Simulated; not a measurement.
# BeH3, a composed functional: a self-consistent calculation at fixed positions

Program: an electronic-structure code (development build), plane waves with its own PAW datasets. The system is an isolated atom, molecule or cluster in a periodic box.

## Input

Lengths are in Å, energies in eV and positions fractional. Keys for the starting density, mixing and convergence are left out.

```yaml
crystal:
  lattice:
    - [11.928639, 0.0, 0.0]
    - [0.0, 11.928639, 0.0]
    - [0.0, 0.0, 11.928639]
  atoms:
    - { symbol: Be, position: [0.5, 0.5, 0.5] }
    - { symbol: H, position: [0.607777331, 0.5, 0.5] }
    - { symbol: H, position: [0.446111334, 0.593337907, 0.5] }
    - { symbol: H, position: [0.446111334, 0.406662093, 0.5] }
kpoints:
  mp_grid: { grid: [1, 1, 1], shift: [0.0, 0.0, 0.0] }
magnetization:
  spin_polarized: false
scf:
  occupations: { method: fermi_dirac, width: 0.013 }
  lower_state_search: "off"
hamiltonian:
  pseudopotentials: { kind: paw }
  xc: { exchange: { b88: 0.8, rpbe: 0.2 }, correlation: vwn5 }
basis:
  ecutwfc: 420
```

## Result

- Free energy: -142.4044 eV per cell, -35.6011 eV per atom (its zero depends on the PAW datasets)
- Energy extrapolated to zero smearing: -142.3898 eV per cell
- Valence electrons: 5
- k-points at the start of the run: 1
- Spin: not polarised

Electrons near each atom are the smooth valence density's integral over a sphere (radii in Å: Be 1.31, H 0.66). The spheres may overlap, only waves up to 11 Å⁻¹ are summed, and the values aren't ionic charges.

| Atom | Electrons |
|---|---|
| Be 1 | 2.47 |
| H 2 | 0.69 |
| H 3 | 0.69 |
| H 4 | 0.69 |

Long-wave Fourier components of the smooth valence density, as its integral over the cell times exp(-iG·r), in electrons:

| h k l | d, Å | Re | Im |
|---|---|---|---|
| 0 0 1 | 11.929 | -4.80 | 0.00 |
| 0 1 0 | 11.929 | -4.41 | 0.00 |
| 1 0 0 | 11.929 | -4.41 | -0.04 |
| 0 1 1 | 8.435 | 4.24 | 0.00 |
| 0 1 -1 | 8.435 | 4.24 | 0.00 |
| 1 0 1 | 8.435 | 4.24 | 0.04 |
| 1 0 -1 | 8.435 | 4.24 | 0.04 |
| 1 1 0 | 8.435 | 3.87 | -0.07 |
| 1 -1 0 | 8.435 | 3.87 | -0.07 |
| 1 1 1 | 6.887 | -3.72 | 0.07 |
| 1 1 -1 | 6.887 | -3.72 | 0.07 |
| 1 -1 1 | 6.887 | -3.72 | 0.07 |
| 1 -1 -1 | 6.887 | -3.72 | 0.07 |
| 0 0 2 | 5.964 | 4.28 | 0.00 |

This state isn't known to be the ground state.
